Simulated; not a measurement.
# Zn12Os4, LDA: a self-consistent calculation at fixed positions

Program: an electronic-structure code (development build), plane waves with its own PAW datasets. The cell is a slab in vacuum. It was generated, and needn't be a real material.

## Input

Lengths are in Å, energies in eV and positions fractional. Keys for the starting density, mixing and convergence are left out.

```yaml
crystal:
  lattice:
    - [4.859531, 0.0, 0.0]
    - [0.100718, -6.887756, 0.0]
    - [0.0, 0.0, 22.95677948]
  atoms:
    - { symbol: Zn, position: [0.501579, 0.182617, 0.37301912] }
    - { symbol: Zn, position: [0.561577, 0.674655, 0.51400317] }
    - { symbol: Zn, position: [0.997767, 0.186389, 0.43709502] }
    - { symbol: Zn, position: [0.04284, 0.64057, 0.60190551] }
    - { symbol: Zn, position: [0.559188, 0.408183, 0.45232896] }
    - { symbol: Zn, position: [0.549969, 0.90296, 0.60198823] }
    - { symbol: Zn, position: [0.999934, 0.426469, 0.370261] }
    - { symbol: Zn, position: [0.039324, 0.937732, 0.51951405] }
    - { symbol: Zn, position: [0.798526, 0.787572, 0.41557811] }
    - { symbol: Zn, position: [0.807795, 0.308929, 0.56499662] }
    - { symbol: Zn, position: [0.238212, 0.814837, 0.40291264] }
    - { symbol: Zn, position: [0.248725, 0.298235, 0.55758646] }
    - { symbol: Os, position: [0.053348, 0.513184, 0.48662499] }
    - { symbol: Os, position: [0.04509, 0.021421, 0.62413061] }
    - { symbol: Os, position: [0.533178, 0.017847, 0.48179608] }
    - { symbol: Os, position: [0.657028, 0.496583, 0.62973901] }
kpoints:
  mp_grid: { grid: [4, 3, 1], shift: [0.0, 0.5, 0.0] }
magnetization:
  spin_polarized: false
scf:
  occupations: { method: fermi_dirac }
  lower_state_search: "off"
hamiltonian:
  pseudopotentials: { kind: paw }
  xc: lda
efield:
  axis: 3
  dipole_correction: true
basis:
  ecutwfc: 420
```

## Result

- Free energy: -83411.2370 eV per cell, -5213.2023 eV per atom (its zero depends on the PAW datasets)
- Energy extrapolated to zero smearing: -83411.0314 eV per cell
- Valence electrons: 208
- k-points at the start of the run: 7
- Spin: not polarised

Electrons near each atom are the smooth valence density's integral over a sphere (radii in Å: Zn 1.40, Os 1.40). The spheres may overlap, only waves up to 11 Å⁻¹ are summed, and the values aren't ionic charges.

| Atom | Electrons |
|---|---|
| Zn 1 | 11.08 |
| Zn 2 | 11.59 |
| Zn 3 | 11.53 |
| Zn 4 | 11.62 |
| Zn 5 | 11.51 |
| Zn 6 | 11.29 |
| Zn 7 | 11.14 |
| Zn 8 | 11.52 |
| Zn 9 | 11.49 |
| Zn 10 | 12.27 |
| Zn 11 | 11.30 |
| Zn 12 | 11.69 |
| Os 13 | 14.91 |
| Os 14 | 14.66 |
| Os 15 | 14.82 |
| Os 16 | 14.87 |

Long-wave Fourier components of the smooth valence density, as its integral over the cell times exp(-iG·r), in electrons:

| h k l | d, Å | Re | Im |
|---|---|---|---|
| 0 0 1 | 22.957 | -177 | 7.09 |
| 0 0 2 | 11.478 | 102 | -8.85 |
| 0 0 3 | 7.652 | -20.6 | 3.82 |
| 0 1 0 | 6.888 | -3.59 | -4.90 |
| 0 1 1 | 6.597 | -3.72 | 2.99 |
| 0 1 -1 | 6.597 | 8.67 | 3.73 |
| 0 1 2 | 5.906 | 6.73 | 1.12 |
| 0 1 -2 | 5.906 | -7.32 | -1.49 |
| 0 0 4 | 5.739 | -31.0 | 4.84 |
| 0 1 3 | 5.119 | -1.88 | -4.51 |
| 0 1 -3 | 5.119 | 0.66 | 1.03 |
| 1 0 0 | 4.859 | 13.8 | 10.2 |
| 1 0 1 | 4.754 | -16.3 | -5.37 |
| 1 0 -1 | 4.754 | -5.55 | -10.5 |

This state isn't known to be the ground state.
